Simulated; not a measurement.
# Cs4O8Ni2Ga2, PBE: a self-consistent calculation at fixed positions

Program: an electronic-structure code (development build), plane waves with its own PAW datasets. The cell is a known structure type with other elements put in, then strained and with its atoms displaced. It was generated, and needn't be a real material.

## Input

Lengths are in Å, energies in eV and positions fractional. Keys for the starting density, mixing and convergence are left out.

```yaml
crystal:
  lattice:
    - [5.867097, 0.003268, 0.048366]
    - [2.93006, -6.161446, 0.113426]
    - [-0.067729, 0.117101, -8.129248]
  atoms:
    - { symbol: Cs, position: [0.070318, 0.854591, 0.768234] }
    - { symbol: Cs, position: [0.923484, 0.153152, 0.269278] }
    - { symbol: Cs, position: [0.592919, 0.812712, 0.422674] }
    - { symbol: Cs, position: [0.406177, 0.186563, 0.919152] }
    - { symbol: O, position: [0.644928, 0.708174, 0.786084] }
    - { symbol: O, position: [0.353648, 0.289755, 0.290553] }
    - { symbol: Ni, position: [0.799765, 0.410237, 0.691256] }
    - { symbol: Ni, position: [0.206994, 0.587207, 0.196416] }
    - { symbol: Ga, position: [0.697511, 0.607456, 0.980702] }
    - { symbol: Ga, position: [0.303635, 0.398242, 0.482815] }
    - { symbol: O, position: [0.441699, 0.684154, 0.080712] }
    - { symbol: O, position: [0.57187, 0.312543, 0.582617] }
    - { symbol: O, position: [0.883399, 0.678898, 0.082343] }
    - { symbol: O, position: [0.118093, 0.315775, 0.576462] }
    - { symbol: O, position: [0.831753, 0.346185, 0.941765] }
    - { symbol: O, position: [0.176103, 0.645341, 0.439961] }
kpoints:
  mp_grid: { grid: [4, 3, 3], shift: [0.5, 0.0, 0.5] }
magnetization:
  spin_polarized: false
scf:
  occupations: { method: fermi_dirac }
  lower_state_search: "off"
hamiltonian:
  pseudopotentials: { kind: paw }
  xc: pbe
basis:
  ecutwfc: 420
```

## Result

- Free energy: -46460.9492 eV per cell, -2903.8093 eV per atom (its zero depends on the PAW datasets)
- Energy extrapolated to zero smearing: -46460.6457 eV per cell
- Valence electrons: 146
- k-points at the start of the run: 18
- Spin: not polarised

Electrons near each atom are the smooth valence density's integral over a sphere (radii in Å: Cs 1.40, O 0.95, Ni 1.38, Ga 1.40). The spheres may overlap, only waves up to 11 Å⁻¹ are summed, and the values aren't ionic charges.

| Atom | Electrons |
|---|---|
| Cs 1 | 6.71 |
| Cs 2 | 6.71 |
| Cs 3 | 6.70 |
| Cs 4 | 6.71 |
| O 5 | 5.71 |
| O 6 | 5.73 |
| Ni 7 | 17.78 |
| Ni 8 | 17.67 |
| Ga 9 | 16.29 |
| Ga 10 | 16.26 |
| O 11 | 5.80 |
| O 12 | 5.77 |
| O 13 | 5.81 |
| O 14 | 5.77 |
| O 15 | 5.77 |
| O 16 | 5.85 |

Long-wave Fourier components of the smooth valence density, as its integral over the cell times exp(-iG·r), in electrons:

| h k l | d, Å | Re | Im |
|---|---|---|---|
| 0 0 1 | 8.126 | -0.85 | -0.05 |
| 0 1 0 | 6.161 | -52.3 | -0.41 |
| 1 0 0 | 5.300 | -0.85 | 0.26 |
| 1 1 0 | 5.294 | -2.15 | -0.53 |
| 0 1 -1 | 4.979 | -12.1 | 22.0 |
| 0 1 1 | 4.843 | 13.3 | 23.4 |
| 1 1 -1 | 4.492 | -33.5 | -17.6 |
| 1 0 -1 | 4.444 | 33.0 | 17.1 |
| 1 0 1 | 4.434 | -33.3 | 18.0 |
| 1 1 1 | 4.381 | 32.5 | -18.0 |
| 0 0 2 | 4.063 | 2.55 | -10.5 |
| 0 1 -2 | 3.438 | -5.29 | -17.7 |
| 1 -1 0 | 3.367 | -0.41 | 1.33 |
| 1 2 0 | 3.362 | 0.68 | -0.72 |

This state isn't known to be the ground state.
